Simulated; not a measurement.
# Au2Sr2Sb2Mg2Te2, PBE: a self-consistent calculation at fixed positions

Program: an electronic-structure code (development build), plane waves with its own PAW datasets. The cell is a stack of two films. It was generated, and needn't be a real material.

## Input

Lengths are in Å, energies in eV and positions fractional. Keys for the starting density, mixing and convergence are left out.

```yaml
crystal:
  lattice:
    - [4.685837, 0.052734, 0.021026]
    - [-0.092113, -8.316604, 0.051976]
    - [0.041508, -0.058742, 9.351904]
  atoms:
    - { symbol: Au, position: [0.049696, 0.796847, 0.080681] }
    - { symbol: Au, position: [0.047895, 0.292536, 0.083829] }
    - { symbol: Sr, position: [0.540547, 0.052696, 0.246429] }
    - { symbol: Sr, position: [0.044454, 0.547573, 0.409452] }
    - { symbol: Sb, position: [0.542557, 0.549629, 0.245341] }
    - { symbol: Sb, position: [0.043367, 0.049752, 0.40715] }
    - { symbol: Mg, position: [0.13488, 0.757625, 0.67404] }
    - { symbol: Mg, position: [0.63997, 0.252999, 0.808821] }
    - { symbol: Te, position: [0.129199, 0.122641, 0.678842] }
    - { symbol: Te, position: [0.640671, 0.625666, 0.806235] }
kpoints:
  mp_grid: { grid: [4, 2, 2], shift: [0.0, 0.5, 0.5] }
magnetization:
  spin_polarized: false
scf:
  occupations: { method: methfessel_paxton, width: 0.023 }
  lower_state_search: "off"
hamiltonian:
  pseudopotentials: { kind: paw }
  xc: pbe
basis:
  ecutwfc: 420
```

## Result

- Free energy: -64163.2332 eV per cell, -6416.3233 eV per atom (its zero depends on the PAW datasets)
- Energy extrapolated to zero smearing: -64163.2333 eV per cell
- Valence electrons: 140
- k-points at the start of the run: 8
- Spin: not polarised

Electrons near each atom are the smooth valence density's integral over a sphere (radii in Å: Au 1.40, Sr 1.40, Sb 1.40, Mg 1.40, Te 1.40). The spheres may overlap, only waves up to 11 Å⁻¹ are summed, and the values aren't ionic charges.

| Atom | Electrons |
|---|---|
| Au 1 | 17.60 |
| Au 2 | 17.64 |
| Sr 3 | 8.15 |
| Sr 4 | 8.17 |
| Sb 5 | 13.11 |
| Sb 6 | 13.31 |
| Mg 7 | 8.78 |
| Mg 8 | 8.69 |
| Te 9 | 14.18 |
| Te 10 | 14.05 |

Long-wave Fourier components of the smooth valence density, as its integral over the cell times exp(-iG·r), in electrons:

| h k l | d, Å | Re | Im |
|---|---|---|---|
| 0 0 1 | 9.351 | 10.5 | -8.75 |
| 0 1 0 | 8.315 | 0.84 | -0.15 |
| 0 1 1 | 6.253 | -11.8 | 3.78 |
| 0 1 -1 | 6.175 | -11.7 | -0.26 |
| 1 0 0 | 4.685 | 30.3 | -8.74 |
| 0 0 2 | 4.676 | -23.7 | -13.2 |
| 1 0 1 | 4.204 | -4.12 | 2.18 |
| 1 0 -1 | 4.173 | 3.47 | 14.1 |
| 0 2 0 | 4.157 | -12.1 | -27.5 |
| 1 -1 0 | 4.121 | 21.8 | -11.9 |
| 0 1 2 | 4.098 | 8.75 | -9.34 |
| 0 1 -2 | 4.053 | 6.39 | 6.45 |
| 1 1 0 | 4.043 | 19.5 | -19.1 |
| 0 2 1 | 3.817 | -18.8 | -1.24 |

This state isn't known to be the ground state.
